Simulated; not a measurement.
# B6Cr2Th, a composed functional: a self-consistent calculation at fixed positions

Program: an electronic-structure code (development build), plane waves with its own PAW datasets. The cell is strained, with displaced atoms. It was generated, and needn't be a real material.

## Input

Lengths are in Å, energies in eV and positions fractional. Keys for the starting density, mixing and convergence are left out.

```yaml
crystal:
  lattice:
    - [-1.563511, 3.264833, 4.234164]
    - [3.166477, 0.033074, -0.011166]
    - [1.63254, 3.306748, -4.241131]
  atoms:
    - { symbol: B, position: [0.543578, 0.301188, 0.938051] }
    - { symbol: B, position: [0.074094, 0.306509, 0.462514] }
    - { symbol: B, position: [0.45992, 0.702461, 0.067399] }
    - { symbol: B, position: [0.926957, 0.690446, 0.54734] }
    - { symbol: Cr, position: [0.338401, 0.826686, 0.645753] }
    - { symbol: Cr, position: [0.658203, 0.158562, 0.361542] }
    - { symbol: Th, position: [0.001439, 0.986637, 0.000581] }
    - { symbol: B, position: [0.640168, 0.504318, 0.642892] }
    - { symbol: B, position: [0.348729, 0.490848, 0.352854] }
kpoints:
  mp_grid: { grid: [4, 6, 4], shift: [0.5, 0.0, 0.5] }
magnetization:
  spin_polarized: false
scf:
  occupations: { method: fermi_dirac }
  lower_state_search: "off"
hamiltonian:
  pseudopotentials: { kind: paw }
  xc: { exchange: { rpbe: 0.35, slater: 0.65 }, correlation: vwn5 }
basis:
  ecutwfc: 420
```

## Result

- Free energy: -20675.8837 eV per cell, -2297.3204 eV per atom (its zero depends on the PAW datasets)
- Energy extrapolated to zero smearing: -20675.8183 eV per cell
- Valence electrons: 58
- k-points at the start of the run: 48
- Spin: not polarised

Electrons near each atom are the smooth valence density's integral over a sphere (radii in Å: B 1.15, Cr 1.40, Th 1.40). The spheres may overlap, only waves up to 11 Å⁻¹ are summed, and the values aren't ionic charges.

| Atom | Electrons |
|---|---|
| B 1 | 3.22 |
| B 2 | 3.31 |
| B 3 | 3.23 |
| B 4 | 3.29 |
| Cr 5 | 14.21 |
| Cr 6 | 14.19 |
| Th 7 | 8.76 |
| B 8 | 3.36 |
| B 9 | 3.36 |

Long-wave Fourier components of the smooth valence density, as the integral over the cell of the density times exp(-iG·r), in electrons:

| h k l | d, Å | Re | Im |
|---|---|---|---|
| 0 0 1 | 5.195 | -10.2 | 0.35 |
| 1 0 0 | 5.185 | -8.08 | -0.28 |
| 1 0 -1 | 4.232 | -2.80 | -0.30 |
| 1 0 1 | 3.285 | 17.3 | -0.15 |
| 1 -1 -1 | 2.972 | 11.2 | -0.56 |
| 0 1 0 | 2.958 | 8.42 | 0.72 |
| 0 1 1 | 2.876 | -12.7 | -0.11 |
| 1 -1 0 | 2.829 | -12.8 | 0.37 |
| 0 0 2 | 2.598 | 1.95 | -0.04 |
| 1 0 -2 | 2.594 | 17.3 | 0.92 |
| 2 0 0 | 2.593 | -1.91 | -0.30 |
| 2 0 -1 | 2.591 | 18.2 | 0.58 |
| 1 -1 -2 | 2.387 | 5.74 | -0.15 |
| 1 1 0 | 2.371 | 9.93 | 0.59 |

This state isn't known to be the ground state. Spin polarisation was switched off, and a magnetic state may lie much lower.
